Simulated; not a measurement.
# Eu4C6Li2H2, a composed functional: a self-consistent calculation at fixed positions

Program: an electronic-structure code (development build), plane waves with its own PAW datasets. The cell is a known structure type with other elements put in, at an estimated volume. It was generated, and needn't be a real material.

## Input

Lengths are in Å, energies in eV and positions fractional. Keys for the starting density, mixing and convergence are left out.

```yaml
crystal:
  lattice:
    - [7.275558, 0.0, 0.0]
    - [0.0, 7.275558, 0.0]
    - [0.0, 0.0, 4.000299]
  atoms:
    - { symbol: Eu, position: [0.18142, 0.68142, 0.5] }
    - { symbol: Eu, position: [0.31858, 0.18142, 0.5] }
    - { symbol: Eu, position: [0.81858, 0.31858, 0.5] }
    - { symbol: Eu, position: [0.68142, 0.81858, 0.5] }
    - { symbol: C, position: [0.63735, 0.13735, 0.0] }
    - { symbol: C, position: [0.86265, 0.63735, 0.0] }
    - { symbol: C, position: [0.36265, 0.86265, 0.0] }
    - { symbol: C, position: [0.13735, 0.36265, 0.0] }
    - { symbol: C, position: [0.0, 0.5, 0.0] }
    - { symbol: C, position: [0.5, 0.0, 0.0] }
    - { symbol: Li, position: [0.0, 0.0, 0.0] }
    - { symbol: Li, position: [0.5, 0.5, 0.0] }
    - { symbol: H, position: [0.0, 0.0, 0.5] }
    - { symbol: H, position: [0.5, 0.5, 0.5] }
kpoints:
  mp_grid: { grid: [3, 3, 5], shift: [0.0, 0.0, 0.0] }
magnetization:
  spin_polarized: false
scf:
  occupations: { method: fermi_dirac, width: 0.01 }
  lower_state_search: "off"
hamiltonian:
  pseudopotentials: { kind: paw }
  xc: { exchange: { pbe: 0.16, slater: 0.84 }, correlation: pbe }
basis:
  ecutwfc: 420
```

## Result

- Free energy: -35992.0468 eV per cell, -2570.8605 eV per atom (its zero depends on the PAW datasets)
- Energy extrapolated to zero smearing: -35992.0075 eV per cell
- Valence electrons: 100
- k-points at the start of the run: 9
- Spin: not polarised

Electrons near each atom are the smooth valence density's integral over a sphere (radii in Å: Eu 1.40, C 1.06, Li 1.40, H 0.66). The spheres may overlap, only waves up to 11 Å⁻¹ are summed, and the values aren't ionic charges.

| Atom | Electrons |
|---|---|
| Eu 1 | 14.72 |
| Eu 2 | 14.72 |
| Eu 3 | 14.72 |
| Eu 4 | 14.72 |
| C 5 | 3.80 |
| C 6 | 3.80 |
| C 7 | 3.80 |
| C 8 | 3.80 |
| C 9 | 4.33 |
| C 10 | 4.33 |
| Li 11 | 2.67 |
| Li 12 | 2.67 |
| H 13 | 0.57 |
| H 14 | 0.57 |

Long-wave Fourier components of the smooth valence density, as its integral over the cell times exp(-iG·r), in electrons:

| h k l | d, Å | Re | Im |
|---|---|---|---|
| 1 1 0 | 5.145 | -15.1 | 0.00 |
| 1 -1 0 | 5.145 | -15.1 | 0.00 |
| 0 0 1 | 4.000 | -27.2 | 0.00 |
| 0 2 0 | 3.638 | -20.0 | 0.00 |
| 2 0 0 | 3.638 | -20.0 | 0.00 |
| 1 2 0 | 3.254 | -20.7 | 0.00 |
| 1 -2 0 | 3.254 | 20.7 | 0.00 |
| 2 1 0 | 3.254 | 20.7 | 0.00 |
| 2 -1 0 | 3.254 | -20.7 | 0.00 |
| 1 1 1 | 3.158 | 0.60 | 0.00 |
| 1 1 -1 | 3.158 | 0.60 | 0.00 |
| 1 -1 1 | 3.158 | 0.60 | 0.00 |
| 1 -1 -1 | 3.158 | 0.60 | 0.00 |
| 0 2 1 | 2.691 | 27.4 | 0.00 |

This state isn't known to be the ground state.
